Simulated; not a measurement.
# Ir3Ni, PBE: a self-consistent calculation at fixed positions

Program: an electronic-structure code (development build), plane waves with its own PAW datasets. The cell is a known structure type with other elements put in, at an estimated volume. It was generated, and needn't be a real material.

## Input

Lengths are in Å, energies in eV and positions fractional. Keys for the starting density, mixing and convergence are left out.

```yaml
crystal:
  lattice:
    - [0.0, 3.69129199, 0.0]
    - [3.69129199, 0.0, 0.0]
    - [1.84564649, 1.84564649, -3.79357334]
  atoms:
    - { symbol: Ir, position: [0.75, 0.25, 0.5], spin: 1, spin_axis: [1.0, 0.0, 0.0] }
    - { symbol: Ir, position: [0.25, 0.75, 0.5], spin: 1, spin_axis: [1.0, 0.0, 0.0] }
    - { symbol: Ni, position: [0.0, 0.0, 0.0], spin: 2, spin_axis: [1.0, 0.0, 0.0] }
    - { symbol: Ir, position: [0.5, 0.5, 0.0], spin: 1, spin_axis: [1.0, 0.0, 0.0] }
kpoints:
  mp_grid: { grid: [5, 5, 5], shift: [0.0, 0.0, 0.0] }
magnetization:
  noncollinear: true
  spin_orbit: false
  spin_spiral: { q: [0.391, -0.042, -0.235] }
scf:
  occupations: { method: methfessel_paxton, width: 0.0112 }
hamiltonian:
  pseudopotentials: { kind: paw }
  xc: pbe
basis:
  ecutwfc: 420
```

## Result

- Free energy: -41645.4733 eV per cell, -10411.3683 eV per atom (its zero depends on the PAW datasets)
- Energy extrapolated to zero smearing: -41645.4733 eV per cell
- Valence electrons: 69
- k-points at the start of the run: 63
- Spin: spinor wavefunctions, with every site's spin moment under 0.01 μB

Electrons near each atom are the smooth valence density's integral over a sphere (radii in Å: Ir 1.40, Ni 1.38). The spheres may overlap, only waves up to 11 Å⁻¹ are summed, and the values aren't ionic charges.

| Atom | Electrons |
|---|---|
| Ir 1 | 16.36 |
| Ir 2 | 16.36 |
| Ni 3 | 18.15 |
| Ir 4 | 16.33 |

Long-wave Fourier components of the smooth valence density, as its integral over the cell times exp(-iG·r), in electrons:

| h k l | d, Å | Re | Im |
|---|---|---|---|
| 0 0 1 | 3.794 | 2.98 | 0.00 |
| 0 1 0 | 3.319 | 3.39 | 0.00 |
| 0 1 1 | 3.319 | 3.39 | 0.00 |
| 1 0 0 | 3.319 | 3.39 | 0.00 |
| 1 0 1 | 3.319 | 3.39 | 0.00 |
| 1 -1 0 | 2.610 | 4.10 | 0.00 |
| 1 1 1 | 2.610 | 4.10 | 0.00 |
| 1 1 0 | 2.150 | 30.3 | 0.00 |
| 1 1 2 | 2.150 | 30.3 | 0.00 |
| 1 -1 1 | 2.150 | 30.3 | 0.00 |
| 1 -1 -1 | 2.150 | 30.3 | 0.00 |
| 0 1 2 | 2.086 | 4.74 | 0.00 |
| 0 1 -1 | 2.086 | 4.74 | 0.00 |
| 1 0 2 | 2.086 | 4.74 | 0.00 |

This state isn't known to be the ground state.
